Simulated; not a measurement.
# Ge2S6Na4, LDA with spin-orbit coupling: a self-consistent calculation at fixed positions

Program: an electronic-structure code (development build), plane waves with its own PAW datasets. The cell is a known structure type with other elements put in, at an estimated volume. It was generated, and needn't be a real material.

## Input

Lengths are in Å, energies in eV and positions fractional. Keys for the starting density, mixing and convergence are left out.

```yaml
crystal:
  lattice:
    - [0.0, 6.968709, 0.0]
    - [6.036847, -3.484354, 0.0]
    - [0.0, 0.0, -5.568022]
  atoms:
    - { symbol: Ge, position: [0.166, 0.0, 0.437] }
    - { symbol: Ge, position: [0.834, 0.0, 0.937] }
    - { symbol: S, position: [0.416, 0.26, 0.5] }
    - { symbol: S, position: [0.584, 0.74, 0.0] }
    - { symbol: S, position: [0.156, 0.74, 0.5] }
    - { symbol: S, position: [0.844, 0.26, 0.0] }
    - { symbol: Na, position: [0.505, 0.332, 0.0] }
    - { symbol: Na, position: [0.495, 0.668, 0.5] }
    - { symbol: Na, position: [0.173, 0.668, 0.0] }
    - { symbol: Na, position: [0.827, 0.332, 0.5] }
    - { symbol: S, position: [0.077, 0.0, 0.105] }
    - { symbol: S, position: [0.923, 0.0, 0.605] }
kpoints:
  mp_grid: { grid: [3, 3, 3], shift: [0.0, 0.0, 0.0] }
magnetization:
  noncollinear: true
  spin_orbit: true
scf:
  occupations: { method: fermi_dirac }
hamiltonian:
  pseudopotentials: { kind: paw_fr }
  xc: lda
basis:
  ecutwfc: 420
```

## Result

- Free energy: -19513.4932 eV per cell, -1626.1244 eV per atom (its zero depends on the PAW datasets)
- Energy extrapolated to zero smearing: -19513.4932 eV per cell
- Valence electrons: 100
- k-points at the start of the run: 8
- Spin: spinor wavefunctions, with every site's spin moment under 0.01 μB

Electrons near each atom are the smooth valence density's integral over a sphere (radii in Å: Ge 1.40, S 1.32, Na 1.40). The spheres may overlap, only waves up to 11 Å⁻¹ are summed, and the values aren't ionic charges.

| Atom | Electrons |
|---|---|
| Ge 1 | 15.55 |
| Ge 2 | 15.55 |
| S 3 | 5.94 |
| S 4 | 5.94 |
| S 5 | 5.94 |
| S 6 | 5.94 |
| Na 7 | 8.38 |
| Na 8 | 8.38 |
| Na 9 | 8.38 |
| Na 10 | 8.38 |
| S 11 | 6.13 |
| S 12 | 6.13 |

Long-wave Fourier components of the smooth valence density, as its integral over the cell times exp(-iG·r), in electrons:

| h k l | d, Å | Re | Im |
|---|---|---|---|
| 0 1 0 | 6.037 | 17.5 | 0.00 |
| 1 0 0 | 6.035 | 9.51 | 0.00 |
| 1 -1 0 | 6.035 | 9.51 | 0.00 |
| 1 0 1 | 4.093 | -9.62 | 12.8 |
| 1 0 -1 | 4.093 | 9.62 | 12.8 |
| 1 -1 1 | 4.093 | -9.62 | 12.8 |
| 1 -1 -1 | 4.093 | 9.62 | 12.8 |
| 1 1 0 | 3.485 | 33.6 | 0.00 |
| 1 -2 0 | 3.485 | 33.6 | 0.00 |
| 2 -1 0 | 3.484 | -30.9 | 0.00 |
| 0 2 0 | 3.018 | -0.30 | 0.00 |
| 1 1 1 | 2.954 | -7.77 | 27.8 |
| 1 1 -1 | 2.954 | 7.77 | 27.8 |
| 1 -2 1 | 2.954 | -7.77 | 27.8 |

This state isn't known to be the ground state.
